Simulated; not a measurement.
# LaSn3, PBE: a self-consistent calculation at fixed positions

Program: an electronic-structure code (development build), plane waves with its own PAW datasets. The cell is disordered. It was generated, and needn't be a real material.

## Input

Lengths are in Å, energies in eV and positions fractional. Keys for the starting density, mixing and convergence are left out.

```yaml
crystal:
  lattice:
    - [5.10959, 0.679412, -0.046831]
    - [-0.360118, 4.459726, 0.565618]
    - [-0.005038, -0.032569, 5.247785]
  atoms:
    - { symbol: La, position: [0.503996, 0.472789, 0.663777] }
    - { symbol: Sn, position: [0.012992, 0.913586, 0.833191] }
    - { symbol: Sn, position: [0.117322, 0.355744, 0.175547] }
    - { symbol: Sn, position: [0.624586, 0.028391, 0.210264] }
kpoints:
  mp_grid: { grid: [4, 4, 4], shift: [0.0, 0.0, 0.0] }
magnetization:
  spin_polarized: false
scf:
  occupations: { method: fermi_dirac }
  lower_state_search: "off"
hamiltonian:
  pseudopotentials: { kind: paw }
  xc: pbe
basis:
  ecutwfc: 420
```

## Result

- Free energy: -24323.9944 eV per cell, -6080.9986 eV per atom (its zero depends on the PAW datasets)
- Energy extrapolated to zero smearing: -24323.9498 eV per cell
- Valence electrons: 53
- k-points at the start of the run: 36
- Spin: not polarised

Electrons near each atom are the smooth valence density's integral over a sphere (radii in Å: La 1.40, Sn 1.40). The spheres may overlap, only waves up to 11 Å⁻¹ are summed, and the values aren't ionic charges.

| Atom | Electrons |
|---|---|
| La 1 | 8.19 |
| Sn 2 | 12.28 |
| Sn 3 | 12.29 |
| Sn 4 | 12.29 |

Long-wave Fourier components of the smooth valence density, as the integral over the cell of the density times exp(-iG·r), in electrons:

| h k l | d, Å | Re | Im |
|---|---|---|---|
| 0 0 1 | 5.210 | 9.73 | -4.93 |
| 1 0 0 | 5.148 | 4.22 | -0.38 |
| 0 1 0 | 4.472 | 6.56 | -5.89 |
| 1 0 -1 | 3.693 | 7.60 | -5.62 |
| 1 0 1 | 3.631 | 10.2 | 2.25 |
| 0 1 1 | 3.614 | -5.36 | -2.05 |
| 1 1 0 | 3.466 | -1.22 | 10.8 |
| 1 -1 0 | 3.292 | 5.04 | 7.77 |
| 0 1 -1 | 3.208 | 16.3 | -0.12 |
| 1 1 1 | 3.001 | -1.55 | 23.9 |
| 1 -1 -1 | 2.917 | -16.2 | -11.8 |
| 1 1 -1 | 2.783 | -4.27 | -17.3 |
| 1 -1 1 | 2.666 | 14.8 | 15.6 |
| 0 0 2 | 2.605 | -15.4 | -5.52 |

This state isn't known to be the ground state.
